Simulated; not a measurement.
# Cl6Bi2, a composed functional: a self-consistent calculation at fixed positions

Program: an electronic-structure code (development build), plane waves with its own PAW datasets. The cell is a known structure type with other elements put in, at an estimated volume. It was generated, and needn't be a real material.

## Input

Lengths are in Å, energies in eV and positions fractional. Keys for the starting density, mixing and convergence are left out.

```yaml
crystal:
  lattice:
    - [7.421039, 0.0, 0.0]
    - [-3.710519, 6.426808, 0.0]
    - [0.0, 0.0, 4.236285]
  atoms:
    - { symbol: Cl, position: [0.3877, 0.3019, 0.25] }
    - { symbol: Cl, position: [0.0858, 0.3877, 0.75] }
    - { symbol: Cl, position: [0.6981, 0.0858, 0.25] }
    - { symbol: Cl, position: [0.6123, 0.6981, 0.75] }
    - { symbol: Cl, position: [0.9142, 0.6123, 0.25] }
    - { symbol: Cl, position: [0.3019, 0.9142, 0.75] }
    - { symbol: Bi, position: [0.3333, 0.6667, 0.25] }
    - { symbol: Bi, position: [0.6666, 0.3333, 0.75] }
kpoints:
  mp_grid: { grid: [3, 3, 4], shift: [0.0, 0.0, 0.5] }
magnetization:
  spin_polarized: false
scf:
  occupations: { method: fermi_dirac }
  lower_state_search: "off"
hamiltonian:
  pseudopotentials: { kind: paw }
  xc: { exchange: rpw86, correlation: lyp }
basis:
  ecutwfc: 420
```

## Result

- Free energy: -31517.6666 eV per cell, -3939.7083 eV per atom (its zero depends on the PAW datasets)
- Energy extrapolated to zero smearing: -31517.6666 eV per cell
- Valence electrons: 72
- k-points at the start of the run: 10
- Spin: not polarised

Electrons near each atom are the smooth valence density's integral over a sphere (radii in Å: Cl 1.28, Bi 1.40). The spheres may overlap, only waves up to 11 Å⁻¹ are summed, and the values aren't ionic charges.

| Atom | Electrons |
|---|---|
| Cl 1 | 6.21 |
| Cl 2 | 6.21 |
| Cl 3 | 6.21 |
| Cl 4 | 6.21 |
| Cl 5 | 6.21 |
| Cl 6 | 6.21 |
| Bi 7 | 12.44 |
| Bi 8 | 12.44 |

Long-wave Fourier components of the smooth valence density, as the integral over the cell of the density times exp(-iG·r), in electrons:

| h k l | d, Å | Re | Im |
|---|---|---|---|
| 1 0 0 | 6.427 | -15.1 | 0.00 |
| 1 -1 0 | 6.427 | -15.1 | 0.00 |
| 0 1 0 | 6.427 | -15.0 | 0.00 |
| 2 -1 0 | 3.711 | 8.53 | 0.01 |
| 1 1 0 | 3.711 | 8.53 | 0.01 |
| 1 -2 0 | 3.711 | 8.53 | 0.01 |
| 1 0 1 | 3.537 | -8.60 | 0.00 |
| 1 0 -1 | 3.537 | 8.60 | 0.00 |
| 1 -1 1 | 3.537 | 8.60 | 0.00 |
| 1 -1 -1 | 3.537 | -8.60 | 0.00 |
| 0 1 1 | 3.537 | 8.60 | 0.00 |
| 0 1 -1 | 3.537 | -8.60 | 0.00 |
| 2 0 0 | 3.213 | -9.40 | -0.01 |
| 2 -2 0 | 3.213 | -9.40 | -0.01 |

This state isn't known to be the ground state.
